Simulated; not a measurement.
# Mn4Cd8, a composed functional: a self-consistent calculation at fixed positions

Program: an electronic-structure code (development build), plane waves with its own PAW datasets. The cell is a known structure type with other elements put in, at an estimated volume. It was generated, and needn't be a real material.

## Input

Lengths are in Å, energies in eV and positions fractional. Keys for the starting density, mixing and convergence are left out.

```yaml
crystal:
  lattice:
    - [2.87568, 4.980824, 0.0]
    - [-2.87568, 4.980824, 0.0]
    - [0.0, 0.0, 9.470202]
  atoms:
    - { symbol: Mn, position: [0.33333, 0.33334, 0.06681] }
    - { symbol: Mn, position: [0.66667, 0.66666, 0.56681] }
    - { symbol: Mn, position: [0.33333, 0.33334, 0.43319] }
    - { symbol: Mn, position: [0.66667, 0.66666, 0.93319] }
    - { symbol: Cd, position: [0.0, 0.0, 0.0] }
    - { symbol: Cd, position: [0.0, 0.0, 0.5] }
    - { symbol: Cd, position: [0.33977, 0.83011, 0.25] }
    - { symbol: Cd, position: [0.16988, 0.16989, 0.75] }
    - { symbol: Cd, position: [0.83012, 0.33976, 0.25] }
    - { symbol: Cd, position: [0.66023, 0.16989, 0.75] }
    - { symbol: Cd, position: [0.83012, 0.83011, 0.25] }
    - { symbol: Cd, position: [0.16988, 0.66024, 0.75] }
kpoints:
  mp_grid: { grid: [4, 4, 2], shift: [0.0, 0.0, 0.0] }
magnetization:
  spin_polarized: false
scf:
  occupations: { method: fermi_dirac }
  lower_state_search: "off"
hamiltonian:
  pseudopotentials: { kind: paw }
  xc: { exchange: { rpbe: 0.54, slater: 0.46 }, correlation: pbesol }
basis:
  ecutwfc: 420
```

## Result

- Free energy: -80894.1086 eV per cell, -6741.1757 eV per atom (its zero depends on the PAW datasets)
- Energy extrapolated to zero smearing: -80893.6044 eV per cell
- Valence electrons: 220
- k-points at the start of the run: 8
- Spin: not polarised

Electrons near each atom are the smooth valence density's integral over a sphere (radii in Å: Mn 1.40, Cd 1.40). The spheres may overlap, only waves up to 11 Å⁻¹ are summed, and the values aren't ionic charges.

| Atom | Electrons |
|---|---|
| Mn 1 | 13.75 |
| Mn 2 | 13.75 |
| Mn 3 | 13.75 |
| Mn 4 | 13.75 |
| Cd 5 | 18.73 |
| Cd 6 | 18.73 |
| Cd 7 | 18.75 |
| Cd 8 | 18.75 |
| Cd 9 | 18.75 |
| Cd 10 | 18.75 |
| Cd 11 | 18.75 |
| Cd 12 | 18.75 |

Long-wave Fourier components of the smooth valence density, as its integral over the cell times exp(-iG·r), in electrons:

| h k l | d, Å | Re | Im |
|---|---|---|---|
| 0 1 0 | 4.981 | 22.8 | 0.00 |
| 1 0 0 | 4.981 | 22.8 | 0.00 |
| 1 1 0 | 4.981 | 22.8 | 0.00 |
| 0 0 2 | 4.735 | -33.1 | 0.00 |
| 0 1 1 | 4.408 | 12.1 | 0.00 |
| 0 1 -1 | 4.408 | -12.1 | 0.00 |
| 1 0 1 | 4.408 | 12.1 | 0.00 |
| 1 0 -1 | 4.408 | -12.1 | 0.00 |
| 1 1 1 | 4.408 | -12.1 | 0.00 |
| 1 1 -1 | 4.408 | 12.1 | 0.00 |
| 0 1 2 | 3.432 | 1.76 | 0.00 |
| 0 1 -2 | 3.432 | 1.76 | 0.00 |
| 1 0 2 | 3.432 | 1.76 | 0.00 |
| 1 0 -2 | 3.432 | 1.76 | 0.00 |

This state isn't known to be the ground state.
